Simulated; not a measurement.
# N6K2, r2SCAN: a self-consistent calculation at fixed positions

Program: an electronic-structure code (development build), plane waves with its own PAW datasets. The cell is disordered. It was generated, and needn't be a real material.

## Input

Lengths are in Å, energies in eV and positions fractional. Keys for the starting density, mixing and convergence are left out.

```yaml
crystal:
  lattice:
    - [5.428468, -0.725478, 0.559434]
    - [-0.663023, 5.820953, -0.051511]
    - [0.956917, 0.19848, 4.945951]
  atoms:
    - { symbol: "N", position: [0.839697, 0.069131, 0.789003] }
    - { symbol: "N", position: [0.258446, 0.308937, 0.629155] }
    - { symbol: "N", position: [0.991249, 0.692927, 0.695475] }
    - { symbol: "N", position: [0.432415, 0.223872, 0.254477] }
    - { symbol: K, position: [0.992067, 0.383803, 0.186976] }
    - { symbol: K, position: [0.54054, 0.782881, 0.387944] }
    - { symbol: "N", position: [0.273082, 0.857961, 0.946822] }
    - { symbol: "N", position: [0.535148, 0.226059, 0.840747] }
kpoints:
  mp_grid: { grid: [4, 3, 4], shift: [0.5, 0.0, 0.0] }
magnetization:
  spin_polarized: false
scf:
  occupations: { method: fermi_dirac }
  lower_state_search: "off"
hamiltonian:
  pseudopotentials: { kind: paw }
  xc: r2scan
basis:
  ecutwfc: 500
```

## Result

- Free energy: -5370.3372 eV per cell, -671.2921 eV per atom (its zero depends on the PAW datasets)
- Energy extrapolated to zero smearing: -5370.2140 eV per cell
- Valence electrons: 48
- k-points at the start of the run: 24
- Spin: not polarised

Electrons near each atom are the smooth valence density's integral over a sphere (radii in Å: N 1.02, K 1.40). The spheres may overlap, only waves up to 11 Å⁻¹ are summed, and the values aren't ionic charges.

| Atom | Electrons |
|---|---|
| N 1 | 4.14 |
| N 2 | 4.16 |
| N 3 | 4.12 |
| N 4 | 4.24 |
| K 5 | 7.84 |
| K 6 | 7.82 |
| N 7 | 4.12 |
| N 8 | 4.13 |

Long-wave Fourier components of the smooth valence density, as the integral over the cell of the density times exp(-iG·r), in electrons:

| h k l | d, Å | Re | Im |
|---|---|---|---|
| 0 1 0 | 5.663 | 1.16 | -4.79 |
| 1 0 0 | 5.106 | -2.05 | -3.44 |
| 0 0 1 | 4.821 | 0.25 | 1.10 |
| 1 -1 0 | 4.393 | -5.56 | 2.29 |
| 1 0 1 | 4.166 | 3.61 | 3.26 |
| 0 1 1 | 3.832 | 1.21 | 0.68 |
| 1 -1 1 | 3.600 | -1.63 | -2.33 |
| 0 1 -1 | 3.528 | 2.75 | -8.81 |
| 1 1 0 | 3.385 | -7.30 | 1.51 |
| 1 1 1 | 3.156 | -5.39 | 6.96 |
| 1 0 -1 | 3.083 | 3.56 | -3.93 |
| 1 -1 -1 | 2.981 | -11.5 | -6.98 |
| 0 2 0 | 2.831 | -12.7 | 5.54 |
| 1 -2 0 | 2.799 | 2.99 | 2.96 |

This state isn't known to be the ground state.
